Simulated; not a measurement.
# AgMgAsBaTiB2O6, PBE: a self-consistent calculation at fixed positions

Program: an electronic-structure code (development build), plane waves with its own PAW datasets. The cell is a stack of two films. It was generated, and needn't be a real material.

## Input

Lengths are in Å, energies in eV and positions fractional. Keys for the starting density, mixing and convergence are left out.

```yaml
crystal:
  lattice:
    - [4.466394, -0.049443, -0.005964]
    - [2.190378, 4.066872, 0.049861]
    - [-0.012958, 0.132583, 10.649038]
  atoms:
    - { symbol: Ag, position: [0.503589, 0.407194, 0.159889] }
    - { symbol: Mg, position: [0.152849, 0.105309, 0.073979] }
    - { symbol: As, position: [0.837295, 0.755683, 0.226353] }
    - { symbol: Ba, position: [0.376772, 0.672113, 0.455659] }
    - { symbol: Ti, position: [0.730457, 0.989902, 0.751508] }
    - { symbol: B, position: [0.064475, 0.330031, 0.633033] }
    - { symbol: B, position: [0.383913, 0.674593, 0.881528] }
    - { symbol: O, position: [0.364509, 0.146242, 0.625591] }
    - { symbol: O, position: [0.918218, 0.641159, 0.626693] }
    - { symbol: O, position: [0.86443, 0.230562, 0.631962] }
    - { symbol: O, position: [0.07347, 0.857652, 0.880549] }
    - { symbol: O, position: [0.527609, 0.344074, 0.8785] }
    - { symbol: O, position: [0.567863, 0.81225, 0.885271] }
kpoints:
  mp_grid: { grid: [5, 5, 2], shift: [0.0, 0.0, 0.5] }
magnetization:
  spin_polarized: false
scf:
  occupations: { method: fermi_dirac }
  lower_state_search: "off"
hamiltonian:
  pseudopotentials: { kind: paw }
  xc: pbe
basis:
  ecutwfc: 420
```

## Result

- Free energy: -26542.6027 eV per cell, -2041.7387 eV per atom (its zero depends on the PAW datasets)
- Energy extrapolated to zero smearing: -26542.5927 eV per cell
- Valence electrons: 108
- k-points at the start of the run: 25
- Spin: not polarised

Electrons near each atom are the smooth valence density's integral over a sphere (radii in Å: Ag 1.40, Mg 1.40, As 1.40, Ba 1.40, Ti 1.40, B 1.15, O 0.95). The spheres may overlap, only waves up to 11 Å⁻¹ are summed, and the values aren't ionic charges.

| Atom | Electrons |
|---|---|
| Ag 1 | 18.09 |
| Mg 2 | 8.71 |
| As 3 | 13.99 |
| Ba 4 | 7.34 |
| Ti 5 | 11.85 |
| B 6 | 7.77 |
| B 7 | 6.74 |
| O 8 | 6.09 |
| O 9 | 6.01 |
| O 10 | 6.14 |
| O 11 | 6.03 |
| O 12 | 5.86 |
| O 13 | 6.02 |

Long-wave Fourier components of the smooth valence density, as its integral over the cell times exp(-iG·r), in electrons:

| h k l | d, Å | Re | Im |
|---|---|---|---|
| 0 0 1 | 10.646 | 13.0 | 3.57 |
| 0 0 2 | 5.323 | -17.9 | -22.0 |
| 0 1 0 | 4.090 | 1.48 | 3.44 |
| 1 0 0 | 3.955 | -9.29 | 10.4 |
| 1 1 0 | 3.885 | 4.55 | 13.4 |
| 0 1 1 | 3.851 | 6.98 | 14.8 |
| 0 1 -1 | 3.786 | -1.58 | -18.9 |
| 1 0 -1 | 3.725 | -5.11 | -6.46 |
| 1 0 1 | 3.691 | -11.4 | 2.18 |
| 1 1 1 | 3.661 | 10.2 | -2.22 |
| 1 1 -1 | 3.637 | 8.66 | 5.89 |
| 0 0 3 | 3.549 | -18.4 | 13.7 |
| 0 1 2 | 3.284 | -21.6 | 0.31 |
| 0 1 -2 | 3.204 | 19.3 | -12.0 |

This state isn't known to be the ground state.
